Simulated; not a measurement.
# Se, r2SCAN: a self-consistent calculation at fixed positions

Program: an electronic-structure code (development build), plane waves with its own PAW datasets. The system is an isolated atom, molecule or cluster in a periodic box.

## Input

Lengths are in Å, energies in eV and positions fractional. Keys for the starting density, mixing and convergence are left out.

```yaml
crystal:
  lattice:
    - [8.98159, 0.0, 0.0]
    - [0.0, 11.227249, 0.0]
    - [0.0, 0.0, 9.920382]
  atoms:
    - { symbol: Se, position: [0.333955, 0.87763, 0.625566] }
kpoints:
  mp_grid: { grid: [1, 1, 1], shift: [0.0, 0.0, 0.0] }
magnetization:
  spin_polarized: false
scf:
  occupations: { method: cold, width: 0.0138 }
  lower_state_search: "off"
hamiltonian:
  pseudopotentials: { kind: paw }
  xc: r2scan
basis:
  ecutwfc: 500
```

## Result

- Free energy: -5474.2563 eV per cell, -5474.2563 eV per atom (its zero depends on the PAW datasets)
- Energy extrapolated to zero smearing: -5474.2529 eV per cell
- Valence electrons: 16
- k-points at the start of the run: 1
- Spin: not polarised

Electrons near each atom are the smooth valence density's integral over a sphere (radii in Å: Se 1.40). The spheres may overlap, only waves up to 11 Å⁻¹ are summed, and the values aren't ionic charges.

| Atom | Electrons |
|---|---|
| Se 1 | 14.46 |

Long-wave Fourier components of the smooth valence density, as its integral over the cell times exp(-iG·r), in electrons:

| h k l | d, Å | Re | Im |
|---|---|---|---|
| 0 1 0 | 11.227 | 11.1 | 10.7 |
| 0 0 1 | 9.920 | -10.8 | 10.9 |
| 1 0 0 | 8.982 | -7.63 | -13.1 |
| 0 1 1 | 7.434 | -14.8 | 0.30 |
| 0 1 -1 | 7.434 | -0.19 | -14.8 |
| 1 1 0 | 7.013 | 3.51 | -14.2 |
| 1 -1 0 | 7.013 | -14.1 | -3.98 |
| 1 0 1 | 6.658 | 14.1 | 3.66 |
| 1 0 -1 | 6.658 | -3.76 | 14.0 |
| 1 1 1 | 5.727 | 7.34 | 12.0 |
| 1 1 -1 | 5.727 | -12.1 | 7.25 |
| 1 -1 1 | 5.727 | 12.3 | -6.94 |
| 1 -1 -1 | 5.727 | 6.85 | 12.3 |
| 0 2 0 | 5.614 | 0.46 | 14.0 |

This state isn't known to be the ground state.
